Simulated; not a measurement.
# Se5Co2Gd5, PBEsol: a self-consistent calculation at fixed positions

Program: an electronic-structure code (development build), plane waves with its own PAW datasets. The cell is a known structure type with other elements put in, at an estimated volume. It was generated, and needn't be a real material.

## Input

Lengths are in Å, energies in eV and positions fractional. Keys for the starting density, mixing and convergence are left out.

```yaml
crystal:
  lattice:
    - [0.0, 0.0, 6.784708]
    - [4.988756, -4.988756, 3.392354]
    - [4.988756, 4.988756, -3.392354]
  atoms:
    - { symbol: Se, position: [0.0, 0.3101, 0.3101] }
    - { symbol: Se, position: [0.3101, 0.6899, 0.3101] }
    - { symbol: Se, position: [0.0, 0.6899, 0.6899] }
    - { symbol: Se, position: [0.6899, 0.3101, 0.6899] }
    - { symbol: Co, position: [0.733, 0.5, 0.5] }
    - { symbol: Co, position: [0.233, 0.5, 0.5] }
    - { symbol: Se, position: [0.506, 0.0, 0.0] }
    - { symbol: Gd, position: [0.971, 0.0, 0.0] }
    - { symbol: Gd, position: [0.5203, 0.0, 0.4166] }
    - { symbol: Gd, position: [0.5203, 0.5834, 0.0] }
    - { symbol: Gd, position: [0.1037, 0.0, 0.5834] }
    - { symbol: Gd, position: [0.1037, 0.4166, 0.0] }
kpoints:
  mp_grid: { grid: [3, 3, 3], shift: [0.0, 0.0, 0.0] }
magnetization:
  spin_polarized: false
scf:
  occupations: { method: fermi_dirac, width: 0.0768 }
  lower_state_search: "off"
hamiltonian:
  pseudopotentials: { kind: paw }
  xc: pbesol
basis:
  ecutwfc: 420
```

## Result

- Free energy: -83422.0090 eV per cell, -6951.8341 eV per atom (its zero depends on the PAW datasets)
- Energy extrapolated to zero smearing: -83420.3693 eV per cell
- Valence electrons: 204
- k-points at the start of the run: 6
- Spin: not polarised

Electrons near each atom are the smooth valence density's integral over a sphere (radii in Å: Se 1.40, Co 1.39, Gd 1.40). The spheres may overlap, only waves up to 11 Å⁻¹ are summed, and the values aren't ionic charges.

| Atom | Electrons |
|---|---|
| Se 1 | 15.04 |
| Se 2 | 15.04 |
| Se 3 | 15.04 |
| Se 4 | 15.04 |
| Co 5 | 16.36 |
| Co 6 | 16.36 |
| Se 7 | 14.92 |
| Gd 8 | 15.84 |
| Gd 9 | 15.83 |
| Gd 10 | 15.83 |
| Gd 11 | 15.83 |
| Gd 12 | 15.83 |

Long-wave Fourier components of the smooth valence density, as its integral over the cell times exp(-iG·r), in electrons:

| h k l | d, Å | Re | Im |
|---|---|---|---|
| 0 0 1 | 7.055 | -18.9 | 0.00 |
| 0 1 0 | 7.055 | -18.9 | 0.00 |
| 1 0 0 | 5.611 | 12.6 | -11.1 |
| 1 0 -1 | 5.611 | 12.6 | -11.1 |
| 1 1 0 | 5.611 | 12.6 | -11.1 |
| 1 1 -1 | 5.611 | 12.6 | -11.1 |
| 0 1 1 | 4.989 | 16.3 | 0.00 |
| 0 1 -1 | 4.989 | 16.3 | 0.00 |
| 1 0 1 | 3.728 | -23.0 | 13.0 |
| 1 0 -2 | 3.728 | -23.0 | 13.0 |
| 1 1 1 | 3.728 | -23.0 | 13.0 |
| 1 1 -2 | 3.728 | -23.0 | 13.0 |
| 1 2 0 | 3.728 | -23.0 | 13.0 |
| 1 2 -1 | 3.728 | -23.0 | 13.0 |

This state isn't known to be the ground state.
